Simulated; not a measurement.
# Bi2NdBrO4, r2SCAN: a self-consistent calculation at fixed positions

Program: an electronic-structure code (development build), plane waves with its own PAW datasets. The cell is a known structure type with other elements put in, then strained and with its atoms displaced. It was generated, and needn't be a real material.

## Input

Lengths are in Å, energies in eV and positions fractional. Keys for the starting density, mixing and convergence are left out.

```yaml
crystal:
  lattice:
    - [3.875496, -0.006492, 0.015312]
    - [-0.006492, 3.969651, -0.037915]
    - [0.037166, -0.092029, 9.217313]
  atoms:
    - { symbol: Bi, position: [0.460824, 0.555512, 0.744583] }
    - { symbol: Bi, position: [0.540106, 0.544128, 0.266848] }
    - { symbol: Nd, position: [0.03142, 0.042288, 0.019174] }
    - { symbol: Br, position: [0.05479, 0.023312, 0.485723] }
    - { symbol: O, position: [0.44854, 0.950612, 0.870714] }
    - { symbol: O, position: [0.012245, 0.429323, 0.870101] }
    - { symbol: O, position: [0.512737, 0.989829, 0.139559] }
    - { symbol: O, position: [0.019234, 0.499199, 0.154295] }
kpoints:
  mp_grid: { grid: [5, 5, 2], shift: [0.5, 0.5, 0.5] }
magnetization:
  spin_polarized: false
scf:
  occupations: { method: fermi_dirac }
  lower_state_search: standard
hamiltonian:
  pseudopotentials: { kind: paw }
  xc: r2scan
basis:
  ecutwfc: 500
```

## Result

- Free energy: -37236.0204 eV per cell, -4654.5026 eV per atom (its zero depends on the PAW datasets)
- Energy extrapolated to zero smearing: -37235.8232 eV per cell
- Valence electrons: 75
- k-points at the start of the run: 25
- Spin: not polarised

Electrons near each atom are the smooth valence density's integral over a sphere (radii in Å: Bi 1.40, Nd 1.40, Br 1.40, O 0.95). The spheres may overlap, only waves up to 11 Å⁻¹ are summed, and the values aren't ionic charges.

| Atom | Electrons |
|---|---|
| Bi 1 | 12.90 |
| Bi 2 | 12.76 |
| Nd 3 | 11.93 |
| Br 4 | 6.09 |
| O 5 | 5.83 |
| O 6 | 5.76 |
| O 7 | 5.78 |
| O 8 | 5.79 |

Long-wave Fourier components of the smooth valence density, as its integral over the cell times exp(-iG·r), in electrons:

| h k l | d, Å | Re | Im |
|---|---|---|---|
| 0 0 1 | 9.216 | 19.4 | -2.84 |
| 0 0 2 | 4.608 | -10.7 | 0.56 |
| 0 1 0 | 3.969 | -5.93 | 2.77 |
| 1 0 0 | 3.875 | -6.34 | -5.26 |
| 0 1 -1 | 3.671 | 6.09 | -1.46 |
| 0 1 1 | 3.620 | 5.61 | -2.78 |
| 1 0 1 | 3.583 | 10.8 | -3.29 |
| 1 0 -1 | 3.562 | -0.06 | -0.46 |
| 0 0 3 | 3.072 | -8.78 | -0.95 |
| 0 1 -2 | 3.037 | 24.7 | -4.71 |
| 0 1 2 | 2.979 | 24.5 | -8.71 |
| 1 0 2 | 2.978 | 23.9 | -3.61 |
| 1 0 -2 | 2.954 | 21.7 | -0.29 |
| 1 -1 0 | 2.777 | 4.90 | 7.38 |

This state isn't known to be the ground state.
